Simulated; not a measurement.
# MgH2Be2, r2SCAN: a self-consistent calculation at fixed positions

Program: an electronic-structure code (development build), plane waves with its own PAW datasets. The cell is a known structure type with other elements put in, at an estimated volume. It was generated, and needn't be a real material.

## Input

Lengths are in Å, energies in eV and positions fractional. Keys for the starting density, mixing and convergence are left out.

```yaml
crystal:
  lattice:
    - [1.436699, 2.488432, 0.0]
    - [-1.436699, 2.488432, 0.0]
    - [0.0, 0.0, 4.946994]
  atoms:
    - { symbol: Mg, position: [0.0, 0.0, 0.0] }
    - { symbol: H, position: [0.33333, 0.33334, 0.2759] }
    - { symbol: H, position: [0.66667, 0.66666, 0.7241] }
    - { symbol: Be, position: [0.33333, 0.33334, 0.622] }
    - { symbol: Be, position: [0.66667, 0.66666, 0.378] }
kpoints:
  mp_grid: { grid: [7, 7, 4], shift: [0.0, 0.0, 0.5] }
magnetization:
  spin_polarized: false
scf:
  occupations: { method: fermi_dirac }
  lower_state_search: "off"
hamiltonian:
  pseudopotentials: { kind: paw }
  xc: r2scan
basis:
  ecutwfc: 500
```

## Result

- Free energy: -2141.3510 eV per cell, -428.2702 eV per atom (its zero depends on the PAW datasets)
- Energy extrapolated to zero smearing: -2141.3352 eV per cell
- Valence electrons: 16
- k-points at the start of the run: 24
- Spin: not polarised

Electrons near each atom are the smooth valence density's integral over a sphere (radii in Å: Mg 1.40, H 0.66, Be 1.31). The spheres may overlap, only waves up to 11 Å⁻¹ are summed, and the values aren't ionic charges.

| Atom | Electrons |
|---|---|
| Mg 1 | 9.46 |
| H 2 | 0.68 |
| H 3 | 0.68 |
| Be 4 | 2.42 |
| Be 5 | 2.42 |

Long-wave Fourier components of the smooth valence density, as its integral over the cell times exp(-iG·r), in electrons:

| h k l | d, Å | Re | Im |
|---|---|---|---|
| 0 0 1 | 4.947 | 6.46 | 0.00 |
| 0 1 0 | 2.488 | 5.61 | 0.00 |
| 1 0 0 | 2.488 | 5.61 | 0.00 |
| 1 1 0 | 2.488 | 5.61 | 0.00 |
| 0 0 2 | 2.474 | 5.52 | 0.00 |
| 0 1 1 | 2.223 | 5.67 | 0.00 |
| 0 1 -1 | 2.223 | 6.84 | 0.00 |
| 1 0 1 | 2.223 | 5.67 | 0.00 |
| 1 0 -1 | 2.223 | 6.84 | 0.00 |
| 1 1 1 | 2.223 | 6.84 | 0.00 |
| 1 1 -1 | 2.223 | 5.67 | 0.00 |
| 0 1 2 | 1.754 | 5.94 | 0.00 |
| 0 1 -2 | 1.754 | 5.25 | 0.00 |
| 1 0 2 | 1.754 | 5.94 | 0.00 |

This state isn't known to be the ground state.
